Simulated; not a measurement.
# Eu2Na2P2F2, r2SCAN: a self-consistent calculation at fixed positions

Program: an electronic-structure code (development build), plane waves with its own PAW datasets. The cell is a known structure type with other elements put in, at an estimated volume. It was generated, and needn't be a real material.

## Input

Lengths are in Å, energies in eV and positions fractional. Keys for the starting density, mixing and convergence are left out.

```yaml
crystal:
  lattice:
    - [4.183808, 0.0, 0.0]
    - [0.0, 4.183808, 0.0]
    - [0.0, 0.0, 9.29404]
  atoms:
    - { symbol: Eu, position: [0.5, 0.0, 0.16119] }
    - { symbol: Eu, position: [0.0, 0.5, 0.83881] }
    - { symbol: Na, position: [0.0, 0.0, 0.5] }
    - { symbol: Na, position: [0.5, 0.5, 0.5] }
    - { symbol: P, position: [0.0, 0.5, 0.3411] }
    - { symbol: P, position: [0.5, 0.0, 0.6589] }
    - { symbol: F, position: [0.0, 0.0, 0.0] }
    - { symbol: F, position: [0.5, 0.5, 0.0] }
kpoints:
  mp_grid: { grid: [4, 4, 2], shift: [0.5, 0.5, 0.5] }
magnetization:
  spin_polarized: false
scf:
  occupations: { method: methfessel_paxton, width: 0.1255 }
hamiltonian:
  pseudopotentials: { kind: paw }
  xc: r2scan
basis:
  ecutwfc: 500
```

## Result

- Free energy: -23668.8096 eV per cell, -2958.6012 eV per atom (its zero depends on the PAW datasets)
- Energy extrapolated to zero smearing: -23668.8162 eV per cell
- Valence electrons: 76
- k-points at the start of the run: 16 (the crystal's symmetry wasn't imposed)
- Spin: not polarised

Electrons near each atom are the smooth valence density's integral over a sphere (radii in Å: Eu 1.40, Na 1.40, P 1.39, F 0.96). The spheres may overlap, only waves up to 11 Å⁻¹ are summed, and the values aren't ionic charges.

| Atom | Electrons |
|---|---|
| Eu 1 | 14.49 |
| Eu 2 | 14.49 |
| Na 3 | 8.67 |
| Na 4 | 8.67 |
| P 5 | 4.41 |
| P 6 | 4.41 |
| F 7 | 6.72 |
| F 8 | 6.72 |

Long-wave Fourier components of the smooth valence density, as its integral over the cell times exp(-iG·r), in electrons:

| h k l | d, Å | Re | Im |
|---|---|---|---|
| 0 0 1 | 9.294 | 8.00 | 0.00 |
| 0 0 2 | 4.647 | 13.8 | 0.00 |
| 0 1 1 | 3.815 | 0.00 | -14.6 |
| 0 1 -1 | 3.815 | 0.00 | 14.6 |
| 1 0 1 | 3.815 | -0.01 | 14.6 |
| 1 0 -1 | 3.815 | 0.01 | -14.6 |
| 0 1 2 | 3.109 | 0.00 | -21.4 |
| 0 1 -2 | 3.109 | 0.00 | 21.4 |
| 1 0 2 | 3.109 | -0.02 | 21.4 |
| 1 0 -2 | 3.109 | 0.02 | -21.4 |
| 0 0 3 | 3.098 | -18.2 | 0.00 |
| 1 1 0 | 2.958 | 1.84 | 0.00 |
| 1 -1 0 | 2.958 | 1.84 | 0.00 |
| 1 1 1 | 2.819 | -10.3 | -0.01 |

This state isn't known to be the ground state.
